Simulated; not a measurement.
# H4O4Pb4Br4, r2SCAN: a self-consistent calculation at fixed positions

Program: an electronic-structure code (development build), plane waves with its own PAW datasets. The cell is strained, with displaced atoms. It was generated, and needn't be a real material.

## Input

Lengths are in Å, energies in eV and positions fractional. Keys for the starting density, mixing and convergence are left out.

```yaml
crystal:
  lattice:
    - [7.229118, 0.127144, 0.026998]
    - [0.070329, 4.027191, -0.029082]
    - [0.036606, -0.071288, 10.143822]
  atoms:
    - { symbol: H, position: [0.289552, 0.235414, 0.394842] }
    - { symbol: H, position: [0.210946, 0.755697, 0.877621] }
    - { symbol: H, position: [0.793006, 0.238643, 0.115649] }
    - { symbol: H, position: [0.694214, 0.763841, 0.607324] }
    - { symbol: O, position: [0.383075, 0.223274, 0.456941] }
    - { symbol: O, position: [0.117987, 0.756643, 0.964056] }
    - { symbol: O, position: [0.872528, 0.247684, 0.03663] }
    - { symbol: O, position: [0.621127, 0.760765, 0.529546] }
    - { symbol: Pb, position: [0.197998, 0.238842, 0.094009] }
    - { symbol: Pb, position: [0.302453, 0.753347, 0.591211] }
    - { symbol: Pb, position: [0.687161, 0.252572, 0.421923] }
    - { symbol: Pb, position: [0.800842, 0.760243, 0.918173] }
    - { symbol: Br, position: [0.052292, 0.728988, 0.319901] }
    - { symbol: Br, position: [0.454827, 0.253005, 0.822844] }
    - { symbol: Br, position: [0.550575, 0.759814, 0.180939] }
    - { symbol: Br, position: [0.940023, 0.257949, 0.672101] }
kpoints:
  mp_grid: { grid: [3, 5, 2], shift: [0.0, 0.0, 0.5] }
magnetization:
  spin_polarized: false
scf:
  occupations: { method: fermi_dirac }
  lower_state_search: "off"
hamiltonian:
  pseudopotentials: { kind: paw }
  xc: r2scan
basis:
  ecutwfc: 500
```

## Result

- Free energy: -61200.6154 eV per cell, -3825.0385 eV per atom (its zero depends on the PAW datasets)
- Energy extrapolated to zero smearing: -61200.6154 eV per cell
- Valence electrons: 112
- k-points at the start of the run: 15
- Spin: not polarised

Electrons near each atom are the smooth valence density's integral over a sphere (radii in Å: H 0.66, O 0.95, Pb 1.40, Br 1.40). The spheres may overlap, only waves up to 11 Å⁻¹ are summed, and the values aren't ionic charges.

| Atom | Electrons |
|---|---|
| H 1 | 1.16 |
| H 2 | 0.77 |
| H 3 | 1.01 |
| H 4 | 1.09 |
| O 5 | 5.91 |
| O 6 | 5.73 |
| O 7 | 5.84 |
| O 8 | 5.90 |
| Pb 9 | 11.79 |
| Pb 10 | 11.79 |
| Pb 11 | 11.91 |
| Pb 12 | 11.84 |
| Br 13 | 6.09 |
| Br 14 | 6.09 |
| Br 15 | 6.10 |
| Br 16 | 6.10 |

Long-wave Fourier components of the smooth valence density, as its integral over the cell times exp(-iG·r), in electrons:

| h k l | d, Å | Re | Im |
|---|---|---|---|
| 0 0 1 | 10.143 | -0.55 | -0.64 |
| 1 0 0 | 7.226 | -1.33 | 0.59 |
| 1 0 1 | 5.907 | 19.4 | 0.12 |
| 1 0 -1 | 5.864 | 21.1 | 0.19 |
| 0 0 2 | 5.071 | 27.4 | -0.89 |
| 1 0 2 | 4.166 | -19.2 | 1.53 |
| 1 0 -2 | 4.136 | 18.3 | 4.26 |
| 0 1 0 | 4.025 | 2.37 | -0.01 |
| 0 1 -1 | 3.760 | 10.7 | 0.75 |
| 0 1 1 | 3.723 | -9.80 | 0.66 |
| 2 0 0 | 3.613 | -16.0 | -0.92 |
| 1 1 0 | 3.570 | -0.74 | 0.15 |
| 1 -1 0 | 3.465 | -1.47 | -1.23 |
| 2 0 1 | 3.412 | -14.3 | 0.45 |

This state isn't known to be the ground state.
